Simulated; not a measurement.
# Cl2O5Sr3Co2, PBE: a self-consistent calculation at fixed positions

Program: an electronic-structure code (development build), plane waves with its own PAW datasets. The cell matches entry 4002301 of the Crystallography Open Database, at 1.044 times its volume per atom.

## Input

Lengths are in Å, energies in eV and positions fractional. Keys for the starting density, mixing and convergence are left out.

```yaml
crystal:
  lattice:
    - [-1.98537294, 1.98537294, 12.17832693]
    - [1.98537294, -1.98537294, 12.17832693]
    - [1.98537294, 1.98537294, -12.17832693]
  atoms:
    - { symbol: Cl, position: [0.29469, 0.29469, 0.0] }
    - { symbol: Cl, position: [0.70531, 0.70531, 0.0] }
    - { symbol: O, position: [0.5, 0.5, 0.0] }
    - { symbol: Sr, position: [0.0, 0.0, 0.0] }
    - { symbol: Sr, position: [0.15723, 0.15723, 0.0] }
    - { symbol: Sr, position: [0.84277, 0.84277, 0.0] }
    - { symbol: Co, position: [0.4219, 0.4219, 0.0], spin: 3.0 }
    - { symbol: Co, position: [0.5781, 0.5781, 0.0], spin: -3.0 }
    - { symbol: O, position: [0.0899, 0.5899, 0.5] }
    - { symbol: O, position: [0.5899, 0.0899, 0.5] }
    - { symbol: O, position: [0.9101, 0.4101, 0.5] }
    - { symbol: O, position: [0.4101, 0.9101, 0.5] }
kpoints:
  mp_grid: { grid: [5, 5, 6], shift: [0.0, 0.0, 0.0] }
magnetization:
  spin_polarized: true
scf:
  occupations: { method: fermi_dirac }
hamiltonian:
  pseudopotentials: { kind: paw }
  xc: pbe
basis:
  ecutwfc: 420
```

## Result

- Free energy: -25892.3050 eV per cell, -2157.6921 eV per atom (its zero depends on the PAW datasets)
- Energy extrapolated to zero smearing: -25892.1556 eV per cell
- Valence electrons: 108
- k-points at the start of the run: 48
- Spin: collinear
- Total spin moment of the cell: about 0.0 μB

Electrons near each atom are the smooth valence density's integral over a sphere (radii in Å: Cl 1.28, O 0.95, Sr 1.40, Co 1.39). The spheres may overlap, only waves up to 11 Å⁻¹ are summed, and the values aren't ionic charges. The spin moments are the program's own, from other spheres that don't overlap.

| Atom | Electrons | Spin moment, μB |
|---|---|---|
| Cl 1 | 6.26 | 0.01 |
| Cl 2 | 6.26 | -0.01 |
| O 3 | 5.65 | 0.00 |
| Sr 4 | 7.95 | 0.00 |
| Sr 5 | 8.05 | 0.00 |
| Sr 6 | 8.05 | 0.00 |
| Co 7 | 16.89 | 2.14 |
| Co 8 | 16.89 | -2.14 |
| O 9 | 5.62 | -0.16 |
| O 10 | 5.62 | -0.16 |
| O 11 | 5.62 | 0.16 |
| O 12 | 5.62 | 0.16 |

Long-wave Fourier components of the smooth valence density, as its integral over the cell times exp(-iG·r), in electrons:

| h k l | d, Å | Re | Im |
|---|---|---|---|
| 1 1 -1 | 12.178 | 25.1 | 0.00 |
| 2 2 -2 | 6.089 | -18.5 | 0.00 |
| 3 3 -3 | 4.059 | -23.6 | 0.00 |
| 1 0 -1 | 3.919 | -19.5 | 0.00 |
| 0 1 0 | 3.919 | -19.5 | 0.00 |
| 0 1 -1 | 3.919 | -19.5 | 0.00 |
| 1 0 0 | 3.919 | -19.5 | 0.00 |
| 2 1 -2 | 3.567 | -6.51 | 0.00 |
| 1 2 -2 | 3.567 | -6.51 | 0.00 |
| 1 2 -1 | 3.567 | -6.51 | 0.00 |
| 2 1 -1 | 3.567 | -6.51 | 0.00 |
| 3 2 -3 | 3.078 | 14.4 | 0.00 |
| 3 2 -2 | 3.078 | 14.4 | 0.00 |
| 2 3 -3 | 3.078 | 14.4 | 0.00 |

This state isn't known to be the ground state.
